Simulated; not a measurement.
# Pd3Tl3Dy3, r2SCAN: a self-consistent calculation at fixed positions

Program: an electronic-structure code (development build), plane waves with its own PAW datasets. The cell matches entry 1524359 of the Crystallography Open Database, at 1.019 times its volume per atom.

## Input

Lengths are in Å, energies in eV and positions fractional. Keys for the starting density, mixing and convergence are left out.

```yaml
crystal:
  lattice:
    - [7.769135, 0.0, 0.0]
    - [-3.884567, 6.728272, 0.0]
    - [0.0, 0.0, 3.75374]
  atoms:
    - { symbol: Pd, position: [0.0, 0.0, 0.5] }
    - { symbol: Pd, position: [0.3333, 0.6667, 0.0] }
    - { symbol: Pd, position: [0.6667, 0.3333, 0.0] }
    - { symbol: Tl, position: [0.245, 0.0, 0.0] }
    - { symbol: Tl, position: [0.755, 0.755, 0.0] }
    - { symbol: Tl, position: [0.0, 0.245, 0.0] }
    - { symbol: Dy, position: [0.585, 0.0, 0.5] }
    - { symbol: Dy, position: [0.415, 0.415, 0.5] }
    - { symbol: Dy, position: [0.0, 0.585, 0.5] }
kpoints:
  mp_grid: { grid: [3, 3, 5], shift: [0.0, 0.0, 0.0] }
magnetization:
  spin_polarized: false
scf:
  occupations: { method: fermi_dirac }
hamiltonian:
  pseudopotentials: { kind: paw }
  xc: r2scan
basis:
  ecutwfc: 500
```

## Result

- Free energy: -87179.3656 eV per cell, -9686.5962 eV per atom (its zero depends on the PAW datasets)
- Energy extrapolated to zero smearing: -87178.8800 eV per cell
- Valence electrons: 153
- k-points at the start of the run: 23 (the crystal's symmetry wasn't imposed)
- Spin: not polarised

Electrons near each atom are the smooth valence density's integral over a sphere (radii in Å: Pd 1.40, Tl 1.40, Dy 1.40). The spheres may overlap, only waves up to 11 Å⁻¹ are summed, and the values aren't ionic charges.

| Atom | Electrons |
|---|---|
| Pd 1 | 17.59 |
| Pd 2 | 17.37 |
| Pd 3 | 17.37 |
| Tl 4 | 11.50 |
| Tl 5 | 11.50 |
| Tl 6 | 11.50 |
| Dy 7 | 17.83 |
| Dy 8 | 17.83 |
| Dy 9 | 17.83 |

Long-wave Fourier components of the smooth valence density, as its integral over the cell times exp(-iG·r), in electrons:

| h k l | d, Å | Re | Im |
|---|---|---|---|
| 0 1 0 | 6.728 | -0.88 | 0.00 |
| 1 0 0 | 6.728 | -0.88 | 0.00 |
| 1 -1 0 | 6.728 | -0.90 | 0.00 |
| 1 1 0 | 3.885 | 15.0 | 11.0 |
| 1 -2 0 | 3.885 | 15.0 | 11.0 |
| 2 -1 0 | 3.885 | 15.0 | -11.0 |
| 0 0 1 | 3.754 | -4.20 | 0.00 |
| 0 2 0 | 3.364 | 18.9 | 0.00 |
| 2 0 0 | 3.364 | 18.9 | 0.00 |
| 2 -2 0 | 3.364 | 19.0 | 0.00 |
| 0 1 1 | 3.278 | -7.37 | 0.00 |
| 0 1 -1 | 3.278 | -7.37 | 0.00 |
| 1 0 1 | 3.278 | -7.36 | 0.00 |
| 1 0 -1 | 3.278 | -7.36 | 0.00 |

This state isn't known to be the ground state.
